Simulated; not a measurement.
# Li2O8PNi2, PBE +U: a self-consistent calculation at fixed positions

Program: an electronic-structure code (development build), plane waves with its own PAW datasets. The cell is a crystal's, with a point defect. It was generated, and needn't be a real material.

## Input

Lengths are in Å, energies in eV and positions fractional. Keys for the starting density, mixing and convergence are left out.

```yaml
crystal:
  lattice:
    - [2.687961, 4.099201, 0.009155]
    - [2.640897, -4.068174, 0.005235]
    - [-0.016447, -0.002954, -6.149031]
  atoms:
    - { symbol: Li, position: [0.65216, 0.307771, 0.772436] }
    - { symbol: Li, position: [0.325515, 0.666074, 0.227234] }
    - { symbol: O, position: [0.24246, 0.727825, 0.964791] }
    - { symbol: O, position: [0.757641, 0.289426, 0.478918] }
    - { symbol: O, position: [0.751376, 0.282659, 0.048235] }
    - { symbol: O, position: [0.20382, 0.748915, 0.542294] }
    - { symbol: P, position: [0.643014, 0.372878, 0.260358] }
    - { symbol: O, position: [0.699173, 0.764934, 0.746793] }
    - { symbol: O, position: [0.307841, 0.23471, 0.250269] }
    - { symbol: O, position: [0.773468, 0.700947, 0.237469] }
    - { symbol: O, position: [0.21783, 0.303326, 0.772888] }
    - { symbol: Ni, position: [0.038519, 0.017128, 0.994511], spin: 2.0 }
    - { symbol: Ni, position: [0.036422, 0.984799, 0.491937], spin: 2.0 }
kpoints:
  mp_grid: { grid: [4, 4, 3], shift: [0.0, 0.5, 0.5] }
magnetization:
  spin_polarized: true
scf:
  occupations: { method: gaussian, width: 0.1441 }
hamiltonian:
  pseudopotentials: { kind: paw }
  xc: pbe
  hubbard:
    sites: [{ species: Ni, l: d, u_eff: 3.65 }]
    projectors: all-electron-ortho-atomic
basis:
  ecutwfc: 420
```

## Result

- Free energy: -17372.5617 eV per cell, -1336.3509 eV per atom (its zero depends on the PAW datasets)
- Energy extrapolated to zero smearing: -17372.5335 eV per cell
- Valence electrons: 95
- k-points at the start of the run: 24
- Spin: collinear
- Total spin moment of the cell: about -1.0 μB

Electrons near each atom are the smooth valence density's integral over a sphere (radii in Å: Li 1.40, O 0.95, P 1.39, Ni 1.38). The spheres may overlap, only waves up to 11 Å⁻¹ are summed, and the values aren't ionic charges. The spin moments are the program's own, from other spheres that don't overlap.

| Atom | Electrons | Spin moment, μB |
|---|---|---|
| Li 1 | 3.71 | 0.00 |
| Li 2 | 3.80 | 0.00 |
| O 3 | 5.35 | -0.86 |
| O 4 | 5.81 | -0.10 |
| O 5 | 5.89 | -0.05 |
| O 6 | 5.45 | -0.76 |
| P 7 | 10.29 | 0.00 |
| O 8 | 5.31 | -0.81 |
| O 9 | 5.97 | 0.03 |
| O 10 | 6.00 | 0.02 |
| O 11 | 5.40 | -0.59 |
| Ni 12 | 17.55 | 1.36 |
| Ni 13 | 17.94 | 1.09 |

Long-wave Fourier components of the smooth valence density, as its integral over the cell times exp(-iG·r), in electrons:

| h k l | d, Å | Re | Im |
|---|---|---|---|
| 0 0 1 | 6.149 | 1.51 | -3.61 |
| 1 0 0 | 4.487 | 26.2 | -4.56 |
| 0 1 0 | 4.439 | 21.2 | -2.26 |
| 1 -1 0 | 4.083 | 24.6 | -12.2 |
| 1 0 -1 | 3.633 | -4.33 | -2.85 |
| 1 0 1 | 3.616 | 1.67 | 0.61 |
| 0 1 -1 | 3.606 | 1.76 | -4.89 |
| 0 1 1 | 3.592 | -3.55 | -1.32 |
| 1 -1 -1 | 3.403 | 8.52 | 5.02 |
| 1 -1 1 | 3.400 | -6.32 | 4.18 |
| 0 0 2 | 3.075 | 20.1 | 1.10 |
| 1 1 0 | 2.664 | 28.8 | -5.71 |
| 1 0 -2 | 2.542 | 26.3 | -7.81 |
| 0 1 -2 | 2.532 | 24.2 | -1.48 |

This state isn't known to be the ground state.
